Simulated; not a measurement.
# Mg2Ti2O6, r2SCAN +U: a self-consistent calculation at fixed positions

Program: an electronic-structure code (development build), plane waves with its own PAW datasets. The cell is a known structure type with other elements put in, at an estimated volume. It was generated, and needn't be a real material.

## Input

Lengths are in Å, energies in eV and positions fractional. Keys for the starting density, mixing and convergence are left out.

```yaml
crystal:
  lattice:
    - [0.0, 5.26708333, 0.0]
    - [5.26708333, 0.0, 0.0]
    - [2.63354217, 2.63354217, -3.72768973]
  atoms:
    - { symbol: Mg, position: [0.75, 0.25, 0.5] }
    - { symbol: Mg, position: [0.25, 0.75, 0.5] }
    - { symbol: Ti, position: [0.0, 0.0, 0.0] }
    - { symbol: Ti, position: [0.5, 0.5, 0.0] }
    - { symbol: O, position: [0.25, 0.25, 0.5] }
    - { symbol: O, position: [0.75, 0.75, 0.5] }
    - { symbol: O, position: [0.7284, 0.2284, 0.0] }
    - { symbol: O, position: [0.2284, 0.2716, 0.0] }
    - { symbol: O, position: [0.2716, 0.7716, 0.0] }
    - { symbol: O, position: [0.7716, 0.7284, 0.0] }
kpoints:
  mp_grid: { grid: [4, 4, 5], shift: [0.0, 0.0, 0.5] }
magnetization:
  spin_polarized: false
scf:
  occupations: { method: fermi_dirac, width: 0.0103 }
hamiltonian:
  pseudopotentials: { kind: paw }
  xc: r2scan
  hubbard:
    projectors: all-electron-ortho-atomic
    sites: [{ species: Ti, l: d, u: 4.02, j: 0.78 }]
basis:
  ecutwfc: 500
```

## Result

- Free energy: -12279.4346 eV per cell, -1227.9435 eV per atom (its zero depends on the PAW datasets)
- Energy extrapolated to zero smearing: -12279.4346 eV per cell
- Valence electrons: 80
- k-points at the start of the run: 27
- Spin: not polarised

Electrons near each atom are the smooth valence density's integral over a sphere (radii in Å: Mg 1.40, Ti 1.40, O 0.95). The spheres may overlap, only waves up to 11 Å⁻¹ are summed, and the values aren't ionic charges.

| Atom | Electrons |
|---|---|
| Mg 1 | 8.56 |
| Mg 2 | 8.56 |
| Ti 3 | 12.88 |
| Ti 4 | 12.88 |
| O 5 | 5.86 |
| O 6 | 5.86 |
| O 7 | 5.86 |
| O 8 | 5.86 |
| O 9 | 5.86 |
| O 10 | 5.86 |

Eigenvalues of the Hubbard occupation matrices (for one spin):

- Ti 3 3d: 0.17 0.17 0.17 0.31 0.31
- Ti 4 3d: 0.17 0.17 0.17 0.31 0.31

Long-wave Fourier components of the smooth valence density, as the integral over the cell of the density times exp(-iG·r), in electrons:

| h k l | d, Å | Re | Im |
|---|---|---|---|
| 0 0 1 | 3.728 | 11.5 | 0.00 |
| 1 -1 0 | 3.724 | 11.1 | 0.00 |
| 1 1 1 | 3.724 | 11.1 | 0.00 |
| 1 1 0 | 2.635 | 17.3 | 0.00 |
| 1 1 2 | 2.635 | 17.3 | 0.00 |
| 1 -1 1 | 2.635 | 17.3 | 0.00 |
| 1 -1 -1 | 2.635 | 17.3 | 0.00 |
| 0 2 1 | 2.634 | 18.2 | 0.00 |
| 2 0 1 | 2.634 | 18.2 | 0.00 |
| 1 -2 0 | 2.246 | -3.82 | 0.00 |
| 2 -1 1 | 2.246 | 3.82 | 0.00 |
| 1 2 1 | 2.246 | 3.82 | 0.00 |
| 1 2 2 | 2.246 | 3.82 | 0.00 |
| 1 -2 -1 | 2.246 | -3.82 | 0.00 |

This state isn't known to be the ground state.
